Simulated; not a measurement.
# Ba4Rh2Ga2I2, r2SCAN: a self-consistent calculation at fixed positions

Program: an electronic-structure code (development build), plane waves with its own PAW datasets. The cell is a slab in vacuum. It was generated, and needn't be a real material.

## Input

Lengths are in Å, energies in eV and positions fractional. Keys for the starting density, mixing and convergence are left out.

```yaml
crystal:
  lattice:
    - [4.65493, 0.0, 0.0]
    - [-0.025971, 10.588196, 0.0]
    - [0.0, 0.0, 22.22738598]
  atoms:
    - { symbol: Ba, position: [0.23002, 0.11614, 0.41955437] }
    - { symbol: Ba, position: [0.747325, 0.214276, 0.58421083] }
    - { symbol: Ba, position: [0.231282, 0.836485, 0.56388245] }
    - { symbol: Ba, position: [0.754041, 0.478123, 0.43510932] }
    - { symbol: Rh, position: [0.262755, 0.759675, 0.38241114] }
    - { symbol: Rh, position: [0.737065, 0.589674, 0.61758886] }
    - { symbol: Ga, position: [0.241839, 0.470854, 0.56761169] }
    - { symbol: Ga, position: [0.727263, 0.838275, 0.43043839] }
    - { symbol: I, position: [0.248025, 0.329638, 0.49998967] }
    - { symbol: I, position: [0.789776, 0.988716, 0.49881162] }
kpoints:
  mp_grid: { grid: [4, 2, 1], shift: [0.0, 0.5, 0.0] }
magnetization:
  spin_polarized: false
scf:
  occupations: { method: fermi_dirac }
  lower_state_search: "off"
hamiltonian:
  pseudopotentials: { kind: paw }
  xc: r2scan
efield:
  axis: 3
  dipole_correction: true
basis:
  ecutwfc: 500
```

## Result

- Free energy: -59318.2134 eV per cell, -5931.8213 eV per atom (its zero depends on the PAW datasets)
- Energy extrapolated to zero smearing: -59318.0393 eV per cell
- Valence electrons: 134
- k-points at the start of the run: 4
- Spin: not polarised

Electrons near each atom are the smooth valence density's integral over a sphere (radii in Å: Ba 1.40, Rh 1.40, Ga 1.40, I 1.40). The spheres may overlap, only waves up to 11 Å⁻¹ are summed, and the values aren't ionic charges.

| Atom | Electrons |
|---|---|
| Ba 1 | 7.49 |
| Ba 2 | 7.44 |
| Ba 3 | 7.38 |
| Ba 4 | 7.38 |
| Rh 5 | 15.92 |
| Rh 6 | 15.85 |
| Ga 7 | 12.38 |
| Ga 8 | 12.28 |
| I 9 | 15.59 |
| I 10 | 15.49 |

Long-wave Fourier components of the smooth valence density, as its integral over the cell times exp(-iG·r), in electrons:

| h k l | d, Å | Re | Im |
|---|---|---|---|
| 0 0 1 | 22.227 | -117 | -0.12 |
| 0 0 2 | 11.114 | 73.8 | 0.29 |
| 0 1 0 | 10.588 | -5.92 | 12.4 |
| 0 1 1 | 9.559 | 11.5 | -21.5 |
| 0 1 -1 | 9.559 | -5.80 | 8.54 |
| 0 1 2 | 7.666 | -8.90 | 15.5 |
| 0 1 -2 | 7.666 | 18.1 | -31.1 |
| 0 0 3 | 7.409 | -24.6 | -0.48 |
| 0 1 3 | 6.071 | 0.66 | 0.31 |
| 0 1 -3 | 6.071 | -25.0 | 44.1 |
| 0 0 4 | 5.557 | -11.2 | 0.63 |
| 0 2 0 | 5.294 | 1.66 | 14.8 |
| 0 2 1 | 5.150 | 5.75 | -3.37 |
| 0 2 -1 | 5.150 | -13.1 | -30.3 |

This state isn't known to be the ground state.
